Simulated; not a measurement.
# Ca, PBE0: a self-consistent calculation at fixed positions

Program: an electronic-structure code (development build), plane waves with its own PAW datasets. The cell is a known structure type with other elements put in, then strained and with its atoms displaced. It was generated, and needn't be a real material.

## Input

Lengths are in Å, energies in eV and positions fractional. Keys for the starting density, mixing and convergence are left out.

```yaml
crystal:
  lattice:
    - [-0.052613, 2.473901, 2.447661]
    - [2.396734, -0.047502, 2.442549]
    - [2.316372, 2.388427, 0.032861]
  atoms:
    - { symbol: Ca, position: [0.935438, 0.991238, 0.018438] }
kpoints:
  mp_grid: { grid: [4, 4, 4], shift: [0, 0, 0] }
magnetization:
  spin_polarized: false
scf:
  occupations: { method: fermi_dirac }
hamiltonian:
  pseudopotentials: { kind: paw }
  xc: pbe0
basis:
  ecutwfc: 420
```

## Result

The hybrid ran on the mesh above. Its free energy and density were then corrected to a 6×6×7 mesh, by adding the change that a PBE run showed between the two meshes.

- Free energy: -1817.3552 eV per cell, -1817.3552 eV per atom (its zero depends on the PAW datasets)
- Valence electrons: 10
- k-points at the start of the run: 36
- Spin: not polarised

Electrons near each atom are the smooth valence density's integral over a sphere (radii in Å: Ca 1.40). The spheres may overlap, only waves up to 11 Å⁻¹ are summed, and the values aren't ionic charges.

| Atom | Electrons |
|---|---|
| Ca 1 | 8.52 |

Long-wave Fourier components of the smooth valence density, as its integral over the cell times exp(-iG·r), in electrons:

| h k l | d, Å | Re | Im |
|---|---|---|---|
| 1 0 0 | 2.850 | 4.81 | 2.07 |
| 0 1 0 | 2.843 | 5.22 | 0.29 |
| 1 1 1 | 2.769 | 4.83 | 1.73 |
| 0 0 1 | 2.719 | 5.03 | -0.58 |
| 1 0 1 | 2.452 | 4.52 | 1.35 |
| 1 1 0 | 2.428 | 4.19 | 2.08 |
| 0 1 1 | 2.380 | 4.57 | -0.28 |
| 1 -1 0 | 1.757 | 2.72 | 1.00 |
| 2 1 1 | 1.739 | 2.08 | 1.94 |
| 0 1 -1 | 1.712 | 2.71 | 0.47 |
| 1 2 1 | 1.710 | 2.52 | 1.07 |
| 1 0 -1 | 1.690 | 2.31 | 1.33 |
| 1 1 2 | 1.663 | 2.51 | 0.58 |
| 2 0 1 | 1.501 | 1.55 | 1.29 |

This state isn't known to be the ground state.
